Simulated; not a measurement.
# Lu2Cu2P2O2, r2SCAN +U: a self-consistent calculation at fixed positions

Program: an electronic-structure code (development build), plane waves with its own PAW datasets. The cell is a known structure type with other elements put in, at an estimated volume. It was generated, and needn't be a real material.

## Input

Lengths are in Å, energies in eV and positions fractional. Keys for the starting density, mixing and convergence are left out.

```yaml
crystal:
  lattice:
    - [3.90633911, 0.0, 0.0]
    - [0.0, 3.90633911, 0.0]
    - [0.0, 0.0, 8.47797041]
  atoms:
    - { symbol: Lu, position: [0.25, 0.25, 0.66362] }
    - { symbol: Lu, position: [0.75, 0.75, 0.33638] }
    - { symbol: Cu, position: [0.75, 0.25, 0.0], spin: 1.0 }
    - { symbol: Cu, position: [0.25, 0.75, 0.0], spin: 1.0 }
    - { symbol: P, position: [0.25, 0.25, 0.1784] }
    - { symbol: P, position: [0.75, 0.75, 0.8216] }
    - { symbol: O, position: [0.75, 0.25, 0.5] }
    - { symbol: O, position: [0.25, 0.75, 0.5] }
kpoints:
  mp_grid: { grid: [5, 5, 2], shift: [0.5, 0.5, 0.0] }
magnetization:
  spin_polarized: true
scf:
  occupations: { method: fermi_dirac, width: 0.0529 }
hamiltonian:
  pseudopotentials: { kind: paw }
  xc: r2scan
  hubbard:
    projectors: all-electron-ortho-atomic
    sites: [{ species: Cu, l: d, u: 1.98, j: 0.97 }]
basis:
  ecutwfc: 500
```

## Result

- Free energy: -45412.7105 eV per cell, -5676.5888 eV per atom (its zero depends on the PAW datasets)
- Energy extrapolated to zero smearing: -45412.6902 eV per cell
- Valence electrons: 110
- k-points at the start of the run: 12
- Spin: collinear, with every site's spin moment under 0.01 μB

Electrons near each atom are the smooth valence density's integral over a sphere (radii in Å: Lu 1.40, Cu 1.40, P 1.39, O 0.95). The spheres may overlap, only waves up to 11 Å⁻¹ are summed, and the values aren't ionic charges.

| Atom | Electrons |
|---|---|
| Lu 1 | 22.68 |
| Lu 2 | 22.68 |
| Cu 3 | 18.60 |
| Cu 4 | 18.60 |
| P 5 | 4.52 |
| P 6 | 4.52 |
| O 7 | 5.62 |
| O 8 | 5.62 |

Long-wave Fourier components of the smooth valence density, as its integral over the cell times exp(-iG·r), in electrons:

| h k l | d, Å | Re | Im |
|---|---|---|---|
| 0 0 1 | 8.478 | 4.33 | 0.00 |
| 0 0 2 | 4.239 | 21.1 | 0.00 |
| 0 1 1 | 3.548 | 27.6 | 0.00 |
| 0 1 -1 | 3.548 | -27.6 | 0.00 |
| 1 0 1 | 3.548 | 27.6 | 0.00 |
| 1 0 -1 | 3.548 | -27.6 | 0.00 |
| 0 1 2 | 2.873 | -32.1 | 0.00 |
| 0 1 -2 | 2.873 | 32.1 | 0.00 |
| 1 0 2 | 2.873 | -32.1 | 0.00 |
| 1 0 -2 | 2.873 | 32.1 | 0.00 |
| 0 0 3 | 2.826 | 49.6 | 0.00 |
| 1 1 0 | 2.762 | 1.11 | 0.00 |
| 1 -1 0 | 2.762 | -1.11 | 0.00 |
| 1 1 1 | 2.626 | 34.3 | 0.00 |

This state isn't known to be the ground state.
